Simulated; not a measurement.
# In4N4K2, PBE: a self-consistent calculation at fixed positions

Program: an electronic-structure code (development build), plane waves with its own PAW datasets. The cell is a known structure type with other elements put in, at an estimated volume. It was generated, and needn't be a real material.

## Input

Lengths are in Å, energies in eV and positions fractional. Keys for the starting density, mixing and convergence are left out.

```yaml
crystal:
  lattice:
    - [3.973681, 0.0, 0.0]
    - [-1.986841, 3.441312, 0.0]
    - [0.0, 0.0, 16.980249]
  atoms:
    - { symbol: In, position: [0.33333, 0.66667, 0.17198] }
    - { symbol: In, position: [0.66667, 0.33333, 0.67198] }
    - { symbol: In, position: [0.33333, 0.66667, 0.32802] }
    - { symbol: In, position: [0.66667, 0.33333, 0.82802] }
    - { symbol: "N", position: [0.33333, 0.66667, 0.60362] }
    - { symbol: "N", position: [0.66667, 0.33333, 0.10362] }
    - { symbol: "N", position: [0.33333, 0.66667, 0.89638] }
    - { symbol: "N", position: [0.66667, 0.33333, 0.39638] }
    - { symbol: K, position: [0.0, 0.0, 0.0] }
    - { symbol: K, position: [0.0, 0.0, 0.5] }
kpoints:
  mp_grid: { grid: [5, 5, 1], shift: [0.0, 0.0, 0.5] }
magnetization:
  spin_polarized: false
scf:
  occupations: { method: fermi_dirac }
  lower_state_search: "off"
hamiltonian:
  pseudopotentials: { kind: paw }
  xc: pbe
basis:
  ecutwfc: 420
```

## Result

- Free energy: -26996.0382 eV per cell, -2699.6038 eV per atom (its zero depends on the PAW datasets)
- Energy extrapolated to zero smearing: -26995.9136 eV per cell
- Valence electrons: 90
- k-points at the start of the run: 5
- Spin: not polarised

Electrons near each atom are the smooth valence density's integral over a sphere (radii in Å: In 1.40, N 1.02, K 1.40). The spheres may overlap, only waves up to 11 Å⁻¹ are summed, and the values aren't ionic charges.

| Atom | Electrons |
|---|---|
| In 1 | 11.30 |
| In 2 | 11.30 |
| In 3 | 11.30 |
| In 4 | 11.30 |
| N 5 | 4.40 |
| N 6 | 4.40 |
| N 7 | 4.40 |
| N 8 | 4.40 |
| K 9 | 7.87 |
| K 10 | 7.87 |

Long-wave Fourier components of the smooth valence density, as its integral over the cell times exp(-iG·r), in electrons:

| h k l | d, Å | Re | Im |
|---|---|---|---|
| 0 0 2 | 8.490 | -5.02 | 0.00 |
| 0 0 4 | 4.245 | -16.0 | 0.00 |
| 1 0 0 | 3.441 | -13.0 | 0.00 |
| 0 1 0 | 3.441 | -13.0 | 0.00 |
| 1 -1 0 | 3.441 | -13.0 | 0.00 |
| 1 0 1 | 3.373 | -17.4 | 0.00 |
| 1 0 -1 | 3.373 | 17.4 | 0.00 |
| 0 1 1 | 3.373 | 17.4 | 0.00 |
| 0 1 -1 | 3.373 | -17.4 | 0.00 |
| 1 -1 1 | 3.373 | 17.4 | 0.00 |
| 1 -1 -1 | 3.373 | -17.4 | 0.00 |
| 1 0 2 | 3.189 | 17.8 | 0.00 |
| 1 0 -2 | 3.189 | 17.8 | 0.00 |
| 0 1 2 | 3.189 | 17.8 | 0.00 |

This state isn't known to be the ground state.
